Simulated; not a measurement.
# Sn4In2Nb10, PBE: a self-consistent calculation at fixed positions

Program: an electronic-structure code (development build), plane waves with its own PAW datasets. The cell is a known structure type with other elements put in, at an estimated volume. It was generated, and needn't be a real material.

## Input

Lengths are in Å, energies in eV and positions fractional. Keys for the starting density, mixing and convergence are left out.

```yaml
crystal:
  lattice:
    - [0.0, 0.0, 5.287898]
    - [5.406383, -5.406383, 2.643949]
    - [5.406383, 5.406383, -2.643949]
  atoms:
    - { symbol: Sn, position: [0.668, 0.5, 0.836] }
    - { symbol: Sn, position: [0.168, 0.164, 0.5] }
    - { symbol: Sn, position: [0.332, 0.5, 0.164] }
    - { symbol: Sn, position: [0.832, 0.836, 0.5] }
    - { symbol: In, position: [0.25, 0.0, 0.0] }
    - { symbol: In, position: [0.75, 0.0, 0.0] }
    - { symbol: Nb, position: [0.75, 0.5, 0.5] }
    - { symbol: Nb, position: [0.25, 0.5, 0.5] }
    - { symbol: Nb, position: [0.2204, 0.852, 0.2928] }
    - { symbol: Nb, position: [0.0724, 0.7072, 0.852] }
    - { symbol: Nb, position: [0.7796, 0.148, 0.7072] }
    - { symbol: Nb, position: [0.9276, 0.2928, 0.148] }
    - { symbol: Nb, position: [0.2796, 0.2928, 0.852] }
    - { symbol: Nb, position: [0.4276, 0.852, 0.7072] }
    - { symbol: Nb, position: [0.7204, 0.7072, 0.148] }
    - { symbol: Nb, position: [0.5724, 0.148, 0.2928] }
kpoints:
  mp_grid: { grid: [4, 3, 3], shift: [0.5, 0.5, 0.5] }
magnetization:
  spin_polarized: false
scf:
  occupations: { method: fermi_dirac, width: 0.1052 }
  lower_state_search: "off"
hamiltonian:
  pseudopotentials: { kind: paw }
  xc: pbe
basis:
  ecutwfc: 420
```

## Result

- Free energy: -80816.4163 eV per cell, -5051.0260 eV per atom (its zero depends on the PAW datasets)
- Energy extrapolated to zero smearing: -80816.2235 eV per cell
- Valence electrons: 212
- k-points at the start of the run: 12
- Spin: not polarised

Electrons near each atom are the smooth valence density's integral over a sphere (radii in Å: Sn 1.40, In 1.40, Nb 1.40). The spheres may overlap, only waves up to 11 Å⁻¹ are summed, and the values aren't ionic charges.

| Atom | Electrons |
|---|---|
| Sn 1 | 12.56 |
| Sn 2 | 12.56 |
| Sn 3 | 12.56 |
| Sn 4 | 12.56 |
| In 5 | 12.09 |
| In 6 | 12.09 |
| Nb 7 | 11.40 |
| Nb 8 | 11.40 |
| Nb 9 | 11.25 |
| Nb 10 | 11.25 |
| Nb 11 | 11.25 |
| Nb 12 | 11.25 |
| Nb 13 | 11.25 |
| Nb 14 | 11.25 |
| Nb 15 | 11.25 |
| Nb 16 | 11.25 |

Long-wave Fourier components of the smooth valence density, as its integral over the cell times exp(-iG·r), in electrons:

| h k l | d, Å | Re | Im |
|---|---|---|---|
| 0 0 1 | 7.646 | 3.44 | 0.00 |
| 0 1 0 | 7.646 | 3.44 | 0.00 |
| 0 1 1 | 5.406 | 5.42 | 0.00 |
| 0 1 -1 | 5.406 | 5.42 | 0.00 |
| 0 0 2 | 3.823 | 6.51 | 0.00 |
| 0 2 0 | 3.823 | 6.51 | 0.00 |
| 1 0 1 | 3.568 | -8.07 | 0.00 |
| 1 0 -2 | 3.568 | 8.07 | 0.00 |
| 1 1 1 | 3.568 | 8.07 | 0.00 |
| 1 1 -2 | 3.568 | -8.07 | 0.00 |
| 1 2 0 | 3.568 | -8.07 | 0.00 |
| 1 2 -1 | 3.568 | 8.07 | 0.00 |
| 1 -1 0 | 3.568 | 8.07 | 0.00 |
| 1 -1 -1 | 3.568 | -8.07 | 0.00 |

This state isn't known to be the ground state.
